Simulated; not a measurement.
# Zn2Sn2Rb2S6, PBE: a self-consistent calculation at fixed positions

Program: an electronic-structure code (development build), plane waves with its own PAW datasets. The cell is a known structure type with other elements put in, at an estimated volume. It was generated, and needn't be a real material.

## Input

Lengths are in Å, energies in eV and positions fractional. Keys for the starting density, mixing and convergence are left out.

```yaml
crystal:
  lattice:
    - [4.06635, 0.0, 0.0]
    - [2.033175, -7.208932, 0.0]
    - [0.0, 0.0, -10.424735]
  atoms:
    - { symbol: Zn, position: [0.45505, 0.0899, 0.25] }
    - { symbol: Zn, position: [0.54495, 0.9101, 0.75] }
    - { symbol: Sn, position: [0.0, 0.0, 0.5] }
    - { symbol: Sn, position: [0.0, 0.0, 0.0] }
    - { symbol: Rb, position: [0.74088, 0.51824, 0.25] }
    - { symbol: Rb, position: [0.25912, 0.48176, 0.75] }
    - { symbol: S, position: [0.0605, 0.879, 0.25] }
    - { symbol: S, position: [0.9395, 0.121, 0.75] }
    - { symbol: S, position: [0.3762, 0.2476, 0.4609] }
    - { symbol: S, position: [0.6238, 0.7524, 0.9609] }
    - { symbol: S, position: [0.6238, 0.7524, 0.5391] }
    - { symbol: S, position: [0.3762, 0.2476, 0.0391] }
kpoints:
  mp_grid: { grid: [5, 3, 2], shift: [0.0, 0.0, 0.5] }
magnetization:
  spin_polarized: false
scf:
  occupations: { method: cold, width: 0.2285 }
  lower_state_search: "off"
hamiltonian:
  pseudopotentials: { kind: paw }
  xc: pbe
basis:
  ecutwfc: 420
```

## Result

- Free energy: -30641.8634 eV per cell, -2553.4886 eV per atom (its zero depends on the PAW datasets)
- Energy extrapolated to zero smearing: -30641.8576 eV per cell
- Valence electrons: 106
- k-points at the start of the run: 8
- Spin: not polarised

Electrons near each atom are the smooth valence density's integral over a sphere (radii in Å: Zn 1.40, Sn 1.40, Rb 1.40, S 1.32). The spheres may overlap, only waves up to 11 Å⁻¹ are summed, and the values aren't ionic charges.

| Atom | Electrons |
|---|---|
| Zn 1 | 11.14 |
| Zn 2 | 11.14 |
| Sn 3 | 12.08 |
| Sn 4 | 12.08 |
| Rb 5 | 7.47 |
| Rb 6 | 7.47 |
| S 7 | 5.29 |
| S 8 | 5.29 |
| S 9 | 5.25 |
| S 10 | 5.25 |
| S 11 | 5.25 |
| S 12 | 5.25 |

Long-wave Fourier components of the smooth valence density, as its integral over the cell times exp(-iG·r), in electrons:

| h k l | d, Å | Re | Im |
|---|---|---|---|
| 0 1 0 | 7.209 | 36.3 | 0.00 |
| 0 1 1 | 5.929 | -7.86 | 0.00 |
| 0 1 -1 | 5.929 | 7.86 | 0.00 |
| 0 0 2 | 5.212 | -4.28 | 0.00 |
| 0 1 2 | 4.224 | 9.82 | 0.00 |
| 0 1 -2 | 4.224 | 9.82 | 0.00 |
| 1 0 0 | 3.914 | -3.12 | 0.00 |
| 1 1 0 | 3.914 | -3.12 | 0.00 |
| 1 0 1 | 3.664 | 0.17 | 0.00 |
| 1 0 -1 | 3.664 | -0.17 | 0.00 |
| 1 1 1 | 3.664 | -0.17 | 0.00 |
| 1 1 -1 | 3.664 | 0.17 | 0.00 |
| 0 2 0 | 3.604 | 22.9 | 0.00 |
| 0 2 1 | 3.407 | -12.0 | 0.00 |

This state isn't known to be the ground state.
